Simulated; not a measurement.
# Se6Cl2Mg2Bi4, PBE: a self-consistent calculation at fixed positions

Program: an electronic-structure code (development build), plane waves with its own PAW datasets. The cell is a known structure type with other elements put in, at an estimated volume. It was generated, and needn't be a real material.

## Input

Lengths are in Å, energies in eV and positions fractional. Keys for the starting density, mixing and convergence are left out.

```yaml
crystal:
  lattice:
    - [8.002131, 0.0, 0.0]
    - [0.0, 4.121291, 0.0]
    - [-2.735535, 0.0, 10.834559]
  atoms:
    - { symbol: Se, position: [0.04734, 0.25, 0.1522] }
    - { symbol: Se, position: [0.95266, 0.75, 0.8478] }
    - { symbol: Se, position: [0.20156, 0.25, 0.66381] }
    - { symbol: Se, position: [0.79844, 0.75, 0.33619] }
    - { symbol: Cl, position: [0.5955, 0.25, 0.8998] }
    - { symbol: Cl, position: [0.4045, 0.75, 0.1002] }
    - { symbol: Mg, position: [0.04709, 0.25, 0.41366] }
    - { symbol: Mg, position: [0.95291, 0.75, 0.58634] }
    - { symbol: Se, position: [0.69322, 0.25, 0.587] }
    - { symbol: Se, position: [0.30678, 0.75, 0.413] }
    - { symbol: Bi, position: [0.53023, 0.25, 0.3434] }
    - { symbol: Bi, position: [0.46977, 0.75, 0.6566] }
    - { symbol: Bi, position: [0.18924, 0.25, 0.93262] }
    - { symbol: Bi, position: [0.81076, 0.75, 0.06738] }
kpoints:
  mp_grid: { grid: [3, 5, 2], shift: [0.5, 0.0, 0.0] }
magnetization:
  spin_polarized: false
scf:
  occupations: { method: fermi_dirac }
  lower_state_search: "off"
hamiltonian:
  pseudopotentials: { kind: paw }
  xc: pbe
basis:
  ecutwfc: 420
```

## Result

- Free energy: -88415.1192 eV per cell, -6315.3657 eV per atom (its zero depends on the PAW datasets)
- Energy extrapolated to zero smearing: -88415.0418 eV per cell
- Valence electrons: 190
- k-points at the start of the run: 12
- Spin: not polarised

Electrons near each atom are the smooth valence density's integral over a sphere (radii in Å: Se 1.40, Cl 1.28, Mg 1.40, Bi 1.40). The spheres may overlap, only waves up to 11 Å⁻¹ are summed, and the values aren't ionic charges.

| Atom | Electrons |
|---|---|
| Se 1 | 14.98 |
| Se 2 | 14.98 |
| Se 3 | 15.01 |
| Se 4 | 15.01 |
| Cl 5 | 6.17 |
| Cl 6 | 6.17 |
| Mg 7 | 8.83 |
| Mg 8 | 8.83 |
| Se 9 | 15.01 |
| Se 10 | 15.01 |
| Bi 11 | 12.67 |
| Bi 12 | 12.67 |
| Bi 13 | 12.63 |
| Bi 14 | 12.63 |

Long-wave Fourier components of the smooth valence density, as its integral over the cell times exp(-iG·r), in electrons:

| h k l | d, Å | Re | Im |
|---|---|---|---|
| 0 0 1 | 10.835 | -20.1 | 0.00 |
| 1 0 0 | 7.759 | 18.1 | 0.00 |
| 1 0 -1 | 7.197 | 10.5 | 0.00 |
| 1 0 1 | 5.684 | 28.1 | 0.00 |
| 0 0 2 | 5.417 | 8.46 | 0.00 |
| 1 0 -2 | 5.061 | -0.38 | 0.00 |
| 1 0 2 | 4.005 | 3.30 | 0.00 |
| 2 0 -1 | 3.974 | -2.29 | 0.00 |
| 2 0 0 | 3.879 | 1.71 | 0.00 |
| 0 1 1 | 3.852 | 3.24 | 0.00 |
| 0 1 -1 | 3.852 | -3.24 | 0.00 |
| 1 1 0 | 3.640 | -20.8 | 0.00 |
| 1 -1 0 | 3.640 | 20.8 | 0.00 |
| 1 0 -3 | 3.632 | -13.2 | 0.00 |

This state isn't known to be the ground state.
